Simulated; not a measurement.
# Ge2Sc3S8K, r2SCAN: a self-consistent calculation at fixed positions

Program: an electronic-structure code (development build), plane waves with its own PAW datasets. The cell is a known structure type with other elements put in, at an estimated volume. It was generated, and needn't be a real material.

## Input

Lengths are in Å, energies in eV and positions fractional. Keys for the starting density, mixing and convergence are left out.

```yaml
crystal:
  lattice:
    - [3.902682, 6.759644, 0.0]
    - [-3.902682, 6.759644, 0.0]
    - [0.0, 0.0, 6.251697]
  atoms:
    - { symbol: Ge, position: [0.66667, 0.66666, 0.39747] }
    - { symbol: Ge, position: [0.33333, 0.33334, 0.60253] }
    - { symbol: Sc, position: [0.5, 0.5, 0.0] }
    - { symbol: Sc, position: [0.0, 0.5, 0.0] }
    - { symbol: Sc, position: [0.5, 0.0, 0.0] }
    - { symbol: S, position: [0.66667, 0.66666, 0.76784] }
    - { symbol: S, position: [0.33333, 0.33334, 0.23216] }
    - { symbol: S, position: [0.3558, 0.8221, 0.23651] }
    - { symbol: S, position: [0.8221, 0.3558, 0.23651] }
    - { symbol: S, position: [0.8221, 0.8221, 0.23651] }
    - { symbol: S, position: [0.1779, 0.1779, 0.76349] }
    - { symbol: S, position: [0.1779, 0.6442, 0.76349] }
    - { symbol: S, position: [0.6442, 0.1779, 0.76349] }
    - { symbol: K, position: [0.0, 0.0, 0.5] }
kpoints:
  mp_grid: { grid: [3, 3, 3], shift: [0.0, 0.0, 0.0] }
magnetization:
  spin_polarized: false
scf:
  occupations: { method: fermi_dirac }
  lower_state_search: "off"
hamiltonian:
  pseudopotentials: { kind: paw }
  xc: r2scan
basis:
  ecutwfc: 500
```

## Result

- Free energy: -23836.1793 eV per cell, -1702.5842 eV per atom (its zero depends on the PAW datasets)
- Energy extrapolated to zero smearing: -23836.1191 eV per cell
- Valence electrons: 118
- k-points at the start of the run: 7
- Spin: not polarised

Electrons near each atom are the smooth valence density's integral over a sphere (radii in Å: Ge 1.40, Sc 1.40, S 1.32, K 1.40). The spheres may overlap, only waves up to 11 Å⁻¹ are summed, and the values aren't ionic charges.

| Atom | Electrons |
|---|---|
| Ge 1 | 13.08 |
| Ge 2 | 13.08 |
| Sc 3 | 9.44 |
| Sc 4 | 9.44 |
| Sc 5 | 9.44 |
| S 6 | 5.41 |
| S 7 | 5.41 |
| S 8 | 5.38 |
| S 9 | 5.38 |
| S 10 | 5.38 |
| S 11 | 5.38 |
| S 12 | 5.38 |
| S 13 | 5.38 |
| K 14 | 7.94 |

Long-wave Fourier components of the smooth valence density, as its integral over the cell times exp(-iG·r), in electrons:

| h k l | d, Å | Re | Im |
|---|---|---|---|
| 0 1 0 | 6.760 | -16.9 | 0.00 |
| 1 1 0 | 6.760 | -16.9 | 0.00 |
| 1 0 0 | 6.760 | -16.9 | 0.00 |
| 0 0 1 | 6.252 | 3.94 | 0.00 |
| 0 1 1 | 4.590 | 7.16 | 0.00 |
| 0 1 -1 | 4.590 | -19.4 | 0.00 |
| 1 0 1 | 4.590 | 7.16 | 0.00 |
| 1 0 -1 | 4.590 | -19.4 | 0.00 |
| 1 1 1 | 4.590 | -19.4 | 0.00 |
| 1 1 -1 | 4.590 | 7.16 | 0.00 |
| 1 2 0 | 3.903 | 20.6 | 0.00 |
| 1 -1 0 | 3.903 | 20.6 | 0.00 |
| 2 1 0 | 3.903 | 20.6 | 0.00 |
| 0 2 0 | 3.380 | 3.25 | 0.00 |

This state isn't known to be the ground state.
